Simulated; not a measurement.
# Se4In2Hg, PBEsol with spin-orbit coupling: a self-consistent calculation at fixed positions

Program: an electronic-structure code (development build), plane waves with its own PAW datasets. The cell is a known structure type with other elements put in, then strained and with its atoms displaced. It was generated, and needn't be a real material.

## Input

Lengths are in Å, energies in eV and positions fractional. Keys for the starting density, mixing and convergence are left out.

```yaml
crystal:
  lattice:
    - [0.002596, 5.792541, 0.009909]
    - [5.801619, 0.002596, 0.006883]
    - [2.895225, 2.887661, -5.789401]
  atoms:
    - { symbol: Se, position: [0.360246, 0.37966, 0.74565] }
    - { symbol: Se, position: [0.608046, 0.117707, 0.247883] }
    - { symbol: Se, position: [0.912821, 0.865765, 0.738843] }
    - { symbol: Se, position: [0.118335, 0.652517, 0.256837] }
    - { symbol: In, position: [0.737073, 0.233284, 0.514677] }
    - { symbol: Hg, position: [0.018899, 0.993581, 0.993435] }
    - { symbol: In, position: [0.497453, 0.50322, 0.990057] }
kpoints:
  mp_grid: { grid: [4, 4, 3], shift: [0.5, 0.0, 0.0] }
magnetization:
  noncollinear: true
  spin_orbit: true
scf:
  occupations: { method: methfessel_paxton, width: 0.0702 }
hamiltonian:
  pseudopotentials: { kind: paw_fr }
  xc: pbesol
basis:
  ecutwfc: 420
```

## Result

- Free energy: -46462.2119 eV per cell, -6637.4588 eV per atom (its zero depends on the PAW datasets)
- Energy extrapolated to zero smearing: -46462.2119 eV per cell
- Valence electrons: 110
- k-points at the start of the run: 24
- Spin: spinor wavefunctions, with every site's spin moment under 0.01 μB

Electrons near each atom are the smooth valence density's integral over a sphere (radii in Å: Se 1.40, In 1.40, Hg 1.40). The spheres may overlap, only waves up to 11 Å⁻¹ are summed, and the values aren't ionic charges.

| Atom | Electrons |
|---|---|
| Se 1 | 15.15 |
| Se 2 | 15.04 |
| Se 3 | 15.07 |
| Se 4 | 15.11 |
| In 5 | 11.51 |
| Hg 6 | 18.88 |
| In 7 | 11.54 |

Long-wave Fourier components of the smooth valence density, as the integral over the cell of the density times exp(-iG·r), in electrons:

| h k l | d, Å | Re | Im |
|---|---|---|---|
| 0 0 1 | 5.798 | 15.5 | 2.29 |
| 0 1 0 | 5.193 | 8.83 | -6.59 |
| 1 0 0 | 5.189 | 7.77 | 4.08 |
| 0 1 1 | 5.184 | 7.44 | 7.06 |
| 1 0 1 | 5.175 | 7.82 | -8.59 |
| 1 1 1 | 4.101 | 14.9 | -0.77 |
| 1 -1 0 | 4.097 | 14.6 | -7.53 |
| 1 1 0 | 3.354 | 30.9 | 46.6 |
| 1 -1 -1 | 3.347 | 30.2 | -47.7 |
| 1 -1 1 | 3.345 | 27.8 | 44.2 |
| 1 1 2 | 3.342 | 30.4 | -44.9 |
| 1 0 -1 | 3.220 | 3.21 | -12.1 |
| 0 1 -1 | 3.220 | 2.80 | 10.0 |
| 0 1 2 | 3.213 | 3.20 | -10.6 |

This state isn't known to be the ground state.
